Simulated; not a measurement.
# B4Ir8, a composed functional: a self-consistent calculation at fixed positions

Program: an electronic-structure code (development build), plane waves with its own PAW datasets. The cell is a known structure type with other elements put in, then strained and with its atoms displaced. It was generated, and needn't be a real material.

## Input

Lengths are in Å, energies in eV and positions fractional. Keys for the starting density, mixing and convergence are left out.

```yaml
crystal:
  lattice:
    - [-0.012512, 4.360497, 3.210031]
    - [-0.011904, -4.414133, 3.281084]
    - [4.96736, 0.026466, -3.264237]
  atoms:
    - { symbol: B, position: [0.684074, 0.339854, 0.979253] }
    - { symbol: B, position: [0.337266, 0.736416, 0.040585] }
    - { symbol: B, position: [0.470333, 0.595234, 0.544852] }
    - { symbol: B, position: [0.044262, 0.957698, 0.449977] }
    - { symbol: Ir, position: [0.870444, 0.522083, 0.689588] }
    - { symbol: Ir, position: [0.810796, 0.142683, 0.273485] }
    - { symbol: Ir, position: [0.876285, 0.040987, 0.764065] }
    - { symbol: Ir, position: [0.249046, 0.115109, 0.246131] }
    - { symbol: Ir, position: [0.653734, 0.619821, 0.27261] }
    - { symbol: Ir, position: [0.356867, 0.401644, 0.730167] }
    - { symbol: Ir, position: [0.153732, 0.617047, 0.228164] }
    - { symbol: Ir, position: [0.351184, 0.910313, 0.774803] }
kpoints:
  mp_grid: { grid: [4, 4, 4], shift: [0.5, 0.5, 0.5] }
magnetization:
  spin_polarized: false
scf:
  occupations: { method: fermi_dirac }
  lower_state_search: "off"
hamiltonian:
  pseudopotentials: { kind: paw }
  xc: { exchange: rpbe, correlation: pbe }
basis:
  ecutwfc: 420
```

## Result

- Free energy: -96216.4960 eV per cell, -8018.0413 eV per atom (its zero depends on the PAW datasets)
- Energy extrapolated to zero smearing: -96216.3441 eV per cell
- Valence electrons: 148
- k-points at the start of the run: 32
- Spin: not polarised

Electrons near each atom are the smooth valence density's integral over a sphere (radii in Å: B 1.15, Ir 1.40). The spheres may overlap, only waves up to 11 Å⁻¹ are summed, and the values aren't ionic charges.

| Atom | Electrons |
|---|---|
| B 1 | 3.43 |
| B 2 | 3.69 |
| B 3 | 3.68 |
| B 4 | 3.69 |
| Ir 5 | 16.23 |
| Ir 6 | 16.34 |
| Ir 7 | 16.10 |
| Ir 8 | 16.38 |
| Ir 9 | 16.69 |
| Ir 10 | 16.73 |
| Ir 11 | 16.63 |
| Ir 12 | 16.46 |

Long-wave Fourier components of the smooth valence density, as its integral over the cell times exp(-iG·r), in electrons:

| h k l | d, Å | Re | Im |
|---|---|---|---|
| 0 0 1 | 4.955 | -5.12 | -1.23 |
| 0 1 -1 | 4.657 | 4.93 | 0.06 |
| 0 1 0 | 4.634 | -2.19 | -1.21 |
| 1 0 -1 | 4.601 | -3.93 | -3.08 |
| 1 0 0 | 4.577 | 5.47 | -3.89 |
| 1 -1 0 | 4.387 | 2.25 | 1.22 |
| 1 -1 -1 | 3.285 | -7.47 | 3.35 |
| 1 -1 1 | 3.284 | -5.32 | -0.35 |
| 1 1 -1 | 3.245 | 6.60 | 3.83 |
| 0 1 -2 | 2.805 | -3.59 | -11.0 |
| 1 0 -2 | 2.793 | -0.88 | 7.37 |
| 0 1 1 | 2.790 | 5.80 | 1.57 |
| 1 0 1 | 2.777 | -1.42 | -7.91 |
| 1 1 -2 | 2.724 | -4.48 | -5.04 |

This state isn't known to be the ground state.
